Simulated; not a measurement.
# RuC2N2, PBE: a self-consistent calculation at fixed positions

Program: an electronic-structure code (development build), plane waves with its own PAW datasets. The system is an isolated atom, molecule or cluster in a periodic box.

## Input

Lengths are in Å, energies in eV and positions fractional. Keys for the starting density, mixing and convergence are left out.

```yaml
crystal:
  lattice:
    - [15.794733, 0.0, 0.0]
    - [0.0, 15.794733, 0.0]
    - [0.0, 0.0, 15.794733]
  atoms:
    - { symbol: Ru, position: [0.5, 0.5, 0.5] }
    - { symbol: C, position: [0.5, 0.5, 0.636615196] }
    - { symbol: "N", position: [0.5, 0.5, 0.710057402] }
    - { symbol: C, position: [0.5, 0.5, 0.363384804] }
    - { symbol: "N", position: [0.5, 0.5, 0.289942598] }
kpoints:
  mp_grid: { grid: [1, 1, 1], shift: [0.0, 0.0, 0.0] }
magnetization:
  spin_polarized: false
scf:
  occupations: { method: gaussian, width: 0.058 }
  lower_state_search: "off"
hamiltonian:
  pseudopotentials: { kind: paw }
  xc: pbe
basis:
  ecutwfc: 420
```

## Result

- Free energy: -7138.9629 eV per cell, -1427.7926 eV per atom (its zero depends on the PAW datasets)
- Energy extrapolated to zero smearing: -7138.9116 eV per cell
- Valence electrons: 34
- k-points at the start of the run: 1
- Spin: not polarised

Electrons near each atom are the smooth valence density's integral over a sphere (radii in Å: Ru 1.40, C 1.06, N 1.02). The spheres may overlap, only waves up to 11 Å⁻¹ are summed, and the values aren't ionic charges.

| Atom | Electrons |
|---|---|
| Ru 1 | 14.60 |
| C 2 | 4.61 |
| N 3 | 5.19 |
| C 4 | 4.61 |
| N 5 | 5.19 |

Long-wave Fourier components of the smooth valence density, as its integral over the cell times exp(-iG·r), in electrons:

| h k l | d, Å | Re | Im |
|---|---|---|---|
| 0 0 1 | 15.795 | -22.8 | 0.00 |
| 0 1 0 | 15.795 | -33.4 | 0.00 |
| 1 0 0 | 15.795 | -33.4 | 0.00 |
| 0 1 1 | 11.169 | 22.4 | 0.00 |
| 0 1 -1 | 11.169 | 22.4 | 0.00 |
| 1 0 1 | 11.169 | 22.4 | 0.00 |
| 1 0 -1 | 11.169 | 22.4 | 0.00 |
| 1 1 0 | 11.169 | 32.7 | 0.00 |
| 1 -1 0 | 11.169 | 32.7 | 0.00 |
| 1 1 1 | 9.119 | -22.0 | 0.00 |
| 1 1 -1 | 9.119 | -22.0 | 0.00 |
| 1 -1 1 | 9.119 | -22.0 | 0.00 |
| 1 -1 -1 | 9.119 | -22.0 | 0.00 |
| 0 0 2 | 7.897 | 4.60 | 0.00 |

This state isn't known to be the ground state.
